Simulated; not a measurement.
# Pd3Sr, HSE06: a self-consistent calculation at fixed positions

Program: an electronic-structure code (development build), plane waves with its own PAW datasets. The cell is a known structure type with other elements put in, then strained and with its atoms displaced. It was generated, and needn't be a real material.

## Input

Lengths are in Å, energies in eV and positions fractional. Keys for the starting density, mixing and convergence are left out.

```yaml
crystal:
  lattice:
    - [4.298967, -0.02149, 0.02102]
    - [-0.02149, 4.219922, -0.028654]
    - [0.02102, -0.028654, 4.216587]
  atoms:
    - { symbol: Pd, position: [0.035909, 0.477995, 0.531425] }
    - { symbol: Pd, position: [0.49651, 0.992154, 0.520306] }
    - { symbol: Pd, position: [0.512027, 0.487304, 0.962175] }
    - { symbol: Sr, position: [0.005696, 0.010055, 0.969377] }
kpoints:
  mp_grid: { grid: [3, 3, 3], shift: [0, 0, 0] }
magnetization:
  spin_polarized: false
scf:
  occupations: { method: fermi_dirac, width: 0.0666 }
hamiltonian:
  pseudopotentials: { kind: paw }
  xc: hse06
basis:
  ecutwfc: 420
```

## Result

The hybrid ran on the mesh above. Its free energy and density were then corrected to a 4×4×4 mesh, by adding the change that a PBE run showed between the two meshes.

- Free energy: -24474.2498 eV per cell, -6118.5625 eV per atom (its zero depends on the PAW datasets)
- Valence electrons: 64
- k-points at the start of the run: 14
- Spin: not polarised

Electrons near each atom are the smooth valence density's integral over a sphere (radii in Å: Pd 1.40, Sr 1.40). The spheres may overlap, only waves up to 11 Å⁻¹ are summed, and the values aren't ionic charges.

| Atom | Electrons |
|---|---|
| Pd 1 | 17.30 |
| Pd 2 | 17.28 |
| Pd 3 | 17.29 |
| Sr 4 | 8.26 |

Long-wave Fourier components of the smooth valence density, as its integral over the cell times exp(-iG·r), in electrons:

| h k l | d, Å | Re | Im |
|---|---|---|---|
| 1 0 0 | 4.299 | -8.33 | -2.70 |
| 0 1 0 | 4.220 | -7.82 | -2.84 |
| 0 0 1 | 4.216 | -8.09 | 9.31 |
| 1 -1 0 | 3.026 | -6.48 | 2.82 |
| 1 0 1 | 3.025 | -6.03 | 2.43 |
| 0 1 -1 | 3.003 | -7.56 | 2.48 |
| 1 1 0 | 2.996 | -7.03 | -0.23 |
| 1 0 -1 | 2.995 | -6.75 | 4.63 |
| 0 1 1 | 2.962 | -6.47 | -2.81 |
| 1 -1 1 | 2.478 | 31.2 | -5.19 |
| 1 1 -1 | 2.446 | 31.8 | -0.21 |
| 1 -1 -1 | 2.439 | 31.4 | -4.86 |
| 1 1 1 | 2.439 | 31.7 | -0.63 |
| 2 0 0 | 2.149 | 26.6 | -4.70 |

This state isn't known to be the ground state.
